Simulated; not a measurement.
# Se4CrNb2, PBE: a self-consistent calculation at fixed positions

Program: an electronic-structure code (development build), plane waves with its own PAW datasets. The cell is a slab in vacuum. It was generated, and needn't be a real material.

## Input

Lengths are in Å, energies in eV and positions fractional. Keys for the starting density, mixing and convergence are left out.

```yaml
crystal:
  lattice:
    - [16.896588, 0.0, 0.0]
    - [-0.098249, 3.506847, 0.0]
    - [0.0, 0.0, 10.487234]
  atoms:
    - { symbol: Se, position: [0.706017, 0.241181, 0.147779] }
    - { symbol: Se, position: [0.918464, 0.245025, 0.055027] }
    - { symbol: Cr, position: [0.813494, 0.751385, 0.094959] }
    - { symbol: Se, position: [0.402399, 0.244402, 0.090984] }
    - { symbol: Se, position: [0.226761, 0.246857, 0.118987] }
    - { symbol: Nb, position: [0.082314, 0.243433, 0.133482] }
    - { symbol: Nb, position: [0.549217, 0.262248, 0.071007] }
kpoints:
  mp_grid: { grid: [1, 5, 1], shift: [0.0, 0.5, 0.0] }
magnetization:
  spin_polarized: false
scf:
  occupations: { method: fermi_dirac }
  lower_state_search: "off"
hamiltonian:
  pseudopotentials: { kind: paw }
  xc: pbe
basis:
  ecutwfc: 420
```

## Result

- Free energy: -34350.4961 eV per cell, -4907.2137 eV per atom (its zero depends on the PAW datasets)
- Energy extrapolated to zero smearing: -34350.1545 eV per cell
- Valence electrons: 104
- k-points at the start of the run: 3
- Spin: not polarised

Electrons near each atom are the smooth valence density's integral over a sphere (radii in Å: Se 1.40, Cr 1.40, Nb 1.40). The spheres may overlap, only waves up to 11 Å⁻¹ are summed, and the values aren't ionic charges.

| Atom | Electrons |
|---|---|
| Se 1 | 14.95 |
| Se 2 | 14.96 |
| Cr 3 | 12.99 |
| Se 4 | 14.82 |
| Se 5 | 14.86 |
| Nb 6 | 10.97 |
| Nb 7 | 10.96 |

Long-wave Fourier components of the smooth valence density, as its integral over the cell times exp(-iG·r), in electrons:

| h k l | d, Å | Re | Im |
|---|---|---|---|
| 1 0 0 | 16.890 | 3.11 | 8.45 |
| 0 0 1 | 10.487 | 78.2 | -58.2 |
| 1 0 1 | 8.909 | 5.46 | 5.20 |
| 1 0 -1 | 8.909 | -1.19 | 8.27 |
| 2 0 0 | 8.445 | -8.16 | 7.54 |
| 2 0 1 | 6.577 | -3.92 | 22.2 |
| 2 0 -1 | 6.577 | 0.24 | -0.12 |
| 3 0 0 | 5.630 | -8.83 | -2.81 |
| 0 0 2 | 5.244 | 23.3 | -77.8 |
| 1 0 2 | 5.008 | 4.46 | 2.27 |
| 1 0 -2 | 5.008 | -3.24 | 4.90 |
| 3 0 1 | 4.960 | -16.9 | 4.65 |
| 3 0 -1 | 4.960 | -1.28 | -0.20 |
| 2 0 2 | 4.455 | 14.0 | 27.5 |

This state isn't known to be the ground state.
